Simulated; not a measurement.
# Cl12Ru4, PBE: a self-consistent calculation at fixed positions

Program: an electronic-structure code (development build), plane waves with its own PAW datasets. The cell is strained, with displaced atoms. It was generated, and needn't be a real material.

## Input

Lengths are in Å, energies in eV and positions fractional. Keys for the starting density, mixing and convergence are left out.

```yaml
crystal:
  lattice:
    - [10.188997, -0.018915, -0.065757]
    - [-0.010076, 5.618062, 0.015358]
    - [-0.037965, 0.016645, 6.360174]
  atoms:
    - { symbol: Cl, position: [0.585758, 0.24904, 0.600513] }
    - { symbol: Cl, position: [0.888476, 0.238473, 0.5855] }
    - { symbol: Cl, position: [0.108535, 0.75551, 0.387713] }
    - { symbol: Cl, position: [0.403597, 0.761192, 0.396311] }
    - { symbol: Ru, position: [0.248812, 0.008885, 0.253258] }
    - { symbol: Ru, position: [0.247972, 0.488456, 0.256431] }
    - { symbol: Ru, position: [0.757453, 0.989853, 0.720418] }
    - { symbol: Ru, position: [0.739166, 0.517253, 0.733572] }
    - { symbol: Cl, position: [0.40656, 0.272382, 0.077323] }
    - { symbol: Cl, position: [0.09025, 0.237614, 0.103802] }
    - { symbol: Cl, position: [0.896281, 0.735082, 0.911361] }
    - { symbol: Cl, position: [0.601288, 0.710435, 0.90652] }
    - { symbol: Cl, position: [0.256291, 0.260989, 0.551703] }
    - { symbol: Cl, position: [0.749201, 0.760355, 0.427001] }
    - { symbol: Cl, position: [0.260284, 0.733233, 0.967035] }
    - { symbol: Cl, position: [0.745173, 0.265327, 0.051076] }
kpoints:
  mp_grid: { grid: [2, 3, 3], shift: [0.5, 0.5, 0.5] }
magnetization:
  spin_polarized: false
scf:
  occupations: { method: fermi_dirac }
  lower_state_search: "off"
hamiltonian:
  pseudopotentials: { kind: paw }
  xc: pbe
basis:
  ecutwfc: 420
```

## Result

- Free energy: -36475.6214 eV per cell, -2279.7263 eV per atom (its zero depends on the PAW datasets)
- Energy extrapolated to zero smearing: -36475.4623 eV per cell
- Valence electrons: 148
- k-points at the start of the run: 9
- Spin: not polarised

Electrons near each atom are the smooth valence density's integral over a sphere (radii in Å: Cl 1.28, Ru 1.40). The spheres may overlap, only waves up to 11 Å⁻¹ are summed, and the values aren't ionic charges.

| Atom | Electrons |
|---|---|
| Cl 1 | 6.27 |
| Cl 2 | 6.43 |
| Cl 3 | 6.43 |
| Cl 4 | 6.31 |
| Ru 5 | 15.50 |
| Ru 6 | 15.54 |
| Ru 7 | 15.42 |
| Ru 8 | 15.55 |
| Cl 9 | 6.25 |
| Cl 10 | 6.32 |
| Cl 11 | 6.30 |
| Cl 12 | 6.40 |
| Cl 13 | 6.30 |
| Cl 14 | 6.28 |
| Cl 15 | 6.28 |
| Cl 16 | 6.16 |

Long-wave Fourier components of the smooth valence density, as the integral over the cell of the density times exp(-iG·r), in electrons:

| h k l | d, Å | Re | Im |
|---|---|---|---|
| 1 0 0 | 10.188 | -1.87 | 0.41 |
| 0 0 1 | 6.360 | -3.49 | -2.56 |
| 0 1 0 | 5.618 | -2.35 | 0.40 |
| 1 0 -1 | 5.425 | 60.6 | -0.45 |
| 1 0 1 | 5.365 | -60.5 | -4.66 |
| 2 0 0 | 5.094 | -59.9 | 0.13 |
| 1 -1 0 | 4.927 | 6.64 | -0.34 |
| 1 1 0 | 4.912 | -0.20 | 0.05 |
| 0 1 1 | 4.222 | -5.54 | -0.67 |
| 0 1 -1 | 4.199 | -2.66 | 1.84 |
| 2 0 -1 | 4.000 | 5.58 | -1.07 |
| 2 0 1 | 3.952 | 3.53 | 0.90 |
| 1 -1 -1 | 3.915 | -0.25 | -5.24 |
| 1 1 -1 | 3.890 | 1.88 | -2.28 |

This state isn't known to be the ground state.
